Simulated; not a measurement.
# Mg2As6La2, PBE: a self-consistent calculation at fixed positions

Program: an electronic-structure code (development build), plane waves with its own PAW datasets. The cell is a known structure type with other elements put in, at an estimated volume. It was generated, and needn't be a real material.

## Input

Lengths are in Å, energies in eV and positions fractional. Keys for the starting density, mixing and convergence are left out.

```yaml
crystal:
  lattice:
    - [3.146348, 1.816548, 5.083292]
    - [-3.146348, 1.816548, 5.083292]
    - [0.0, -3.633084, 5.083292]
  atoms:
    - { symbol: Mg, position: [0.0, 0.0, 0.0] }
    - { symbol: Mg, position: [0.5, 0.5, 0.5] }
    - { symbol: As, position: [0.8048, 0.6952, 0.25] }
    - { symbol: As, position: [0.25, 0.8048, 0.6952] }
    - { symbol: As, position: [0.6952, 0.25, 0.8048] }
    - { symbol: As, position: [0.1952, 0.3048, 0.75] }
    - { symbol: As, position: [0.75, 0.1952, 0.3048] }
    - { symbol: As, position: [0.3048, 0.75, 0.1952] }
    - { symbol: La, position: [0.25, 0.25, 0.25] }
    - { symbol: La, position: [0.75, 0.75, 0.75] }
kpoints:
  mp_grid: { grid: [4, 4, 4], shift: [0.5, 0.5, 0.5] }
magnetization:
  spin_polarized: false
scf:
  occupations: { method: methfessel_paxton, width: 0.024 }
  lower_state_search: "off"
hamiltonian:
  pseudopotentials: { kind: paw }
  xc: pbe
basis:
  ecutwfc: 420
```

## Result

- Free energy: -45480.5498 eV per cell, -4548.0550 eV per atom (its zero depends on the PAW datasets)
- Energy extrapolated to zero smearing: -45480.5497 eV per cell
- Valence electrons: 132
- k-points at the start of the run: 10
- Spin: not polarised

Electrons near each atom are the smooth valence density's integral over a sphere (radii in Å: Mg 1.40, As 1.40, La 1.40). The spheres may overlap, only waves up to 11 Å⁻¹ are summed, and the values aren't ionic charges.

| Atom | Electrons |
|---|---|
| Mg 1 | 10.56 |
| Mg 2 | 10.56 |
| As 3 | 14.35 |
| As 4 | 14.35 |
| As 5 | 14.35 |
| As 6 | 14.35 |
| As 7 | 14.35 |
| As 8 | 14.35 |
| La 9 | 8.40 |
| La 10 | 8.40 |

Long-wave Fourier components of the smooth valence density, as its integral over the cell times exp(-iG·r), in electrons:

| h k l | d, Å | Re | Im |
|---|---|---|---|
| 1 1 0 | 4.434 | 25.0 | 0.00 |
| 0 1 1 | 4.434 | 25.0 | 0.00 |
| 1 0 1 | 4.434 | 25.0 | 0.00 |
| 0 1 -1 | 3.146 | 0.17 | 0.00 |
| 1 0 -1 | 3.146 | 0.17 | 0.00 |
| 1 -1 0 | 3.146 | 0.17 | 0.00 |
| 1 2 1 | 3.124 | 4.82 | 0.00 |
| 2 1 1 | 3.124 | 4.82 | 0.00 |
| 1 1 2 | 3.124 | 4.82 | 0.00 |
| 1 2 0 | 2.675 | 24.4 | 0.00 |
| 2 1 0 | 2.675 | -24.4 | 0.00 |
| 0 2 1 | 2.675 | -24.4 | 0.00 |
| 1 0 2 | 2.675 | -24.4 | 0.00 |
| 2 0 1 | 2.675 | 24.4 | 0.00 |

This state isn't known to be the ground state.
